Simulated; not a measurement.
# Os2H6, PBE: a self-consistent calculation at fixed positions

Program: an electronic-structure code (development build), plane waves with its own PAW datasets. The cell is a known structure type with other elements put in, then strained and with its atoms displaced. It was generated, and needn't be a real material.

## Input

Lengths are in Å, energies in eV and positions fractional. Keys for the starting density, mixing and convergence are left out.

```yaml
crystal:
  lattice:
    - [3.952048, -0.016214, 0.005544]
    - [-0.016214, 3.985174, -0.025678]
    - [0.005544, -0.025678, 4.030324]
  atoms:
    - { symbol: Os, position: [0.998682, 0.014744, 0.999856] }
    - { symbol: Os, position: [0.515207, 0.502219, 0.504012] }
    - { symbol: H, position: [0.254616, 0.003013, 0.513628] }
    - { symbol: H, position: [0.497107, 0.740622, 0.005815] }
    - { symbol: H, position: [0.761601, 0.003708, 0.508322] }
    - { symbol: H, position: [0.500173, 0.253873, 0.002728] }
    - { symbol: H, position: [0.993694, 0.515043, 0.740551] }
    - { symbol: H, position: [0.99841, 0.506226, 0.246537] }
kpoints:
  mp_grid: { grid: [5, 5, 5], shift: [0.5, 0.5, 0.5] }
magnetization:
  spin_polarized: false
scf:
  occupations: { method: fermi_dirac }
  lower_state_search: "off"
hamiltonian:
  pseudopotentials: { kind: paw }
  xc: pbe
basis:
  ecutwfc: 420
```

## Result

- Free energy: -22855.9271 eV per cell, -2856.9909 eV per atom (its zero depends on the PAW datasets)
- Energy extrapolated to zero smearing: -22855.8755 eV per cell
- Valence electrons: 38
- k-points at the start of the run: 63
- Spin: not polarised

Electrons near each atom are the smooth valence density's integral over a sphere (radii in Å: Os 1.40, H 0.66). The spheres may overlap, only waves up to 11 Å⁻¹ are summed, and the values aren't ionic charges.

| Atom | Electrons |
|---|---|
| Os 1 | 14.36 |
| Os 2 | 14.37 |
| H 3 | 0.54 |
| H 4 | 0.54 |
| H 5 | 0.54 |
| H 6 | 0.54 |
| H 7 | 0.55 |
| H 8 | 0.54 |

Long-wave Fourier components of the smooth valence density, as its integral over the cell times exp(-iG·r), in electrons:

| h k l | d, Å | Re | Im |
|---|---|---|---|
| 0 0 1 | 4.030 | -0.02 | 0.37 |
| 0 1 0 | 3.985 | -0.10 | -0.83 |
| 1 0 0 | 3.952 | 0.08 | 1.21 |
| 0 1 -1 | 2.852 | 15.9 | -0.78 |
| 1 0 1 | 2.825 | 15.6 | -0.93 |
| 1 0 -1 | 2.818 | 15.6 | -0.59 |
| 1 -1 0 | 2.817 | 15.7 | 0.04 |
| 0 1 1 | 2.816 | 15.6 | -0.99 |
| 1 1 0 | 2.795 | 15.5 | -1.60 |
| 1 -1 1 | 2.321 | 0.10 | 1.40 |
| 1 1 -1 | 2.304 | 0.05 | 0.00 |
| 1 -1 -1 | 2.297 | -0.06 | 1.02 |
| 1 1 1 | 2.289 | 0.07 | 0.35 |
| 0 0 2 | 2.015 | 11.2 | -0.47 |

This state isn't known to be the ground state.
